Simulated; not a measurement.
# Mg2C2O6, RPBE: a self-consistent calculation at fixed positions

Program: an electronic-structure code (development build), plane waves with its own PAW datasets. The cell matches entry 9000975 of the Crystallography Open Database, at 0.970 times its volume per atom.

## Input

Lengths are in Å, energies in eV and positions fractional. Keys for the starting density, mixing and convergence are left out.

```yaml
crystal:
  lattice:
    - [2.301339, 1.32867931, 5.01048518]
    - [-2.301339, 1.32867931, 5.01048518]
    - [0.0, -2.65735862, 5.01048518]
  atoms:
    - { symbol: Mg, position: [0.0, 0.0, 0.0] }
    - { symbol: Mg, position: [0.5, 0.5, 0.5] }
    - { symbol: C, position: [0.25, 0.25, 0.25] }
    - { symbol: C, position: [0.75, 0.75, 0.75] }
    - { symbol: O, position: [0.5264, 0.9736, 0.25] }
    - { symbol: O, position: [0.25, 0.5264, 0.9736] }
    - { symbol: O, position: [0.9736, 0.25, 0.5264] }
    - { symbol: O, position: [0.4736, 0.0264, 0.75] }
    - { symbol: O, position: [0.75, 0.4736, 0.0264] }
    - { symbol: O, position: [0.0264, 0.75, 0.4736] }
kpoints:
  mp_grid: { grid: [5, 5, 5], shift: [0.0, 0.0, 0.0] }
magnetization:
  spin_polarized: false
scf:
  occupations: { method: tetrahedron }
  lower_state_search: "off"
hamiltonian:
  pseudopotentials: { kind: paw }
  xc: rpbe
basis:
  ecutwfc: 420
```

## Result

- Free energy: -7777.9540 eV per cell, -777.7954 eV per atom (its zero depends on the PAW datasets)
- Valence electrons: 64
- k-points at the start of the run: 19
- Spin: not polarised

Electrons near each atom are the smooth valence density's integral over a sphere (radii in Å: Mg 1.40, C 1.06, O 0.95). The spheres may overlap, only waves up to 11 Å⁻¹ are summed, and the values aren't ionic charges.

| Atom | Electrons |
|---|---|
| Mg 1 | 9.48 |
| Mg 2 | 9.48 |
| C 3 | 6.15 |
| C 4 | 6.15 |
| O 5 | 6.06 |
| O 6 | 6.06 |
| O 7 | 6.06 |
| O 8 | 6.06 |
| O 9 | 6.06 |
| O 10 | 6.06 |

Long-wave Fourier components of the smooth valence density, as its integral over the cell times exp(-iG·r), in electrons:

| h k l | d, Å | Re | Im |
|---|---|---|---|
| 0 1 1 | 3.521 | 3.90 | 0.00 |
| 1 0 1 | 3.521 | 3.90 | 0.00 |
| 1 1 0 | 3.521 | 3.90 | 0.00 |
| 1 2 1 | 2.734 | 22.8 | 0.00 |
| 2 1 1 | 2.734 | 22.8 | 0.00 |
| 1 1 2 | 2.734 | 22.8 | 0.00 |
| 2 2 2 | 2.505 | -13.9 | 0.00 |
| 1 -1 0 | 2.301 | 6.02 | 0.00 |
| 0 1 -1 | 2.301 | 6.02 | 0.00 |
| 1 0 -1 | 2.301 | 6.02 | 0.00 |
| 0 2 1 | 2.091 | 15.0 | 0.00 |
| 1 2 0 | 2.091 | -15.0 | 0.00 |
| 2 0 1 | 2.091 | -15.0 | 0.00 |
| 2 1 0 | 2.091 | 15.0 | 0.00 |

This state isn't known to be the ground state.
